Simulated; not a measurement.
# Lu2N6C3, a composed functional: a self-consistent calculation at fixed positions

Program: an electronic-structure code (development build), plane waves with its own PAW datasets. The cell is strained, with displaced atoms. It was generated, and needn't be a real material.

## Input

Lengths are in Å, energies in eV and positions fractional. Keys for the starting density, mixing and convergence are left out.

```yaml
crystal:
  lattice:
    - [3.173519, 1.831419, 4.905779]
    - [-3.221867, 1.826502, 4.938587]
    - [-0.028433, -3.688771, 4.933603]
  atoms:
    - { symbol: Lu, position: [0.18165, 0.166033, 0.169188] }
    - { symbol: Lu, position: [0.847742, 0.832593, 0.813934] }
    - { symbol: "N", position: [0.821133, 0.416628, 0.008393] }
    - { symbol: "N", position: [0.014776, 0.807821, 0.411633] }
    - { symbol: "N", position: [0.402635, 0.02243, 0.820699] }
    - { symbol: "N", position: [0.987352, 0.586751, 0.190372] }
    - { symbol: "N", position: [0.593008, 0.161004, 0.992086] }
    - { symbol: "N", position: [0.206853, 0.99945, 0.582607] }
    - { symbol: C, position: [0.286103, 0.001909, 0.719993] }
    - { symbol: C, position: [0.711298, 0.271853, 0.998058] }
    - { symbol: C, position: [0.990832, 0.702321, 0.297147] }
kpoints:
  mp_grid: { grid: [4, 4, 4], shift: [0.5, 0.5, 0.5] }
magnetization:
  spin_polarized: false
scf:
  occupations: { method: cold, width: 0.056 }
  lower_state_search: "off"
hamiltonian:
  pseudopotentials: { kind: paw }
  xc: { exchange: r2scan, correlation: pbesol }
basis:
  ecutwfc: 500
```

## Result

- Free energy: -32592.1758 eV per cell, -2962.9251 eV per atom (its zero depends on the PAW datasets)
- Energy extrapolated to zero smearing: -32592.1758 eV per cell
- Valence electrons: 92
- k-points at the start of the run: 32
- Spin: not polarised

Electrons near each atom are the smooth valence density's integral over a sphere (radii in Å: Lu 1.40, N 1.02, C 1.06). The spheres may overlap, only waves up to 11 Å⁻¹ are summed, and the values aren't ionic charges.

| Atom | Electrons |
|---|---|
| Lu 1 | 22.92 |
| Lu 2 | 22.87 |
| N 3 | 5.10 |
| N 4 | 5.39 |
| N 5 | 5.46 |
| N 6 | 5.49 |
| N 7 | 5.44 |
| N 8 | 5.56 |
| C 9 | 5.53 |
| C 10 | 4.77 |
| C 11 | 5.30 |

Long-wave Fourier components of the smooth valence density, as its integral over the cell times exp(-iG·r), in electrons:

| h k l | d, Å | Re | Im |
|---|---|---|---|
| 0 1 0 | 5.191 | 28.3 | -0.17 |
| 0 0 1 | 5.176 | 25.1 | 0.81 |
| 1 0 0 | 5.166 | 27.5 | -2.27 |
| 1 1 1 | 4.926 | -30.8 | 1.58 |
| 0 1 1 | 4.454 | -21.9 | -1.04 |
| 1 0 1 | 4.413 | -23.1 | 0.87 |
| 1 1 0 | 4.412 | -23.4 | 1.61 |
| 1 -1 0 | 3.198 | 22.3 | -24.1 |
| 1 0 -1 | 3.191 | 22.5 | 15.8 |
| 0 1 -1 | 3.187 | 23.6 | -22.4 |
| 1 2 1 | 3.082 | -11.0 | 1.35 |
| 1 1 2 | 3.076 | -10.0 | -0.09 |
| 2 1 1 | 3.058 | -11.4 | 0.62 |
| 1 -1 -1 | 2.727 | 3.29 | -1.63 |

This state isn't known to be the ground state.
